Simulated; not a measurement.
# CaI2, a composed functional: a self-consistent calculation at fixed positions

Program: an electronic-structure code (development build), plane waves with its own PAW datasets. The cell is strained, with displaced atoms. It was generated, and needn't be a real material.

## Input

Lengths are in Å, energies in eV and positions fractional. Keys for the starting density, mixing and convergence are left out.

```yaml
crystal:
  lattice:
    - [2.235548, 3.900122, 0.005221]
    - [-2.239416, 3.902355, 0.001705]
    - [0.005461, 0.006212, 6.959053]
  atoms:
    - { symbol: Ca, position: [0.960696, 0.976857, 0.992623] }
    - { symbol: I, position: [0.313582, 0.341976, 0.245179] }
    - { symbol: I, position: [0.709332, 0.693268, 0.753943] }
kpoints:
  mp_grid: { grid: [3, 3, 2], shift: [0, 0, 0] }
magnetization:
  spin_polarized: false
scf:
  occupations: { method: fermi_dirac }
hamiltonian:
  pseudopotentials: { kind: paw }
  xc: { exchange: pbe, correlation: pbe, exx: { coeff: 0.241 } }
basis:
  ecutwfc: 420
```

## Result

The hybrid ran on the mesh above. Its free energy and density were then corrected to a 5×5×3 mesh, by adding the change that a PBE run showed between the two meshes.

- Free energy: -16855.7622 eV per cell, -5618.5874 eV per atom (its zero depends on the PAW datasets)
- Valence electrons: 44
- k-points at the start of the run: 10
- Spin: not polarised

Electrons near each atom are the smooth valence density's integral over a sphere (radii in Å: Ca 1.40, I 1.40). The spheres may overlap, only waves up to 11 Å⁻¹ are summed, and the values aren't ionic charges.

| Atom | Electrons |
|---|---|
| Ca 1 | 8.45 |
| I 2 | 15.17 |
| I 3 | 15.21 |

Long-wave Fourier components of the smooth valence density, as its integral over the cell times exp(-iG·r), in electrons:

| h k l | d, Å | Re | Im |
|---|---|---|---|
| 0 0 1 | 6.959 | 9.36 | 0.38 |
| 1 1 0 | 3.901 | -10.8 | 5.72 |
| 0 1 0 | 3.884 | -4.39 | 2.21 |
| 1 0 0 | 3.880 | -1.41 | 2.22 |
| 0 0 2 | 3.479 | -16.5 | 0.45 |
| 1 1 1 | 3.406 | 20.8 | -0.18 |
| 1 1 -1 | 3.400 | -10.5 | 5.19 |
| 1 0 1 | 3.392 | -15.5 | 3.28 |
| 0 1 -1 | 3.392 | 25.6 | -1.62 |
| 0 1 1 | 3.390 | -14.2 | 3.38 |
| 1 0 -1 | 3.386 | 26.9 | -0.34 |
| 1 1 2 | 2.599 | 17.2 | -0.07 |
| 1 1 -2 | 2.594 | 16.1 | -0.67 |
| 1 0 2 | 2.593 | 9.22 | 1.34 |

This state isn't known to be the ground state.
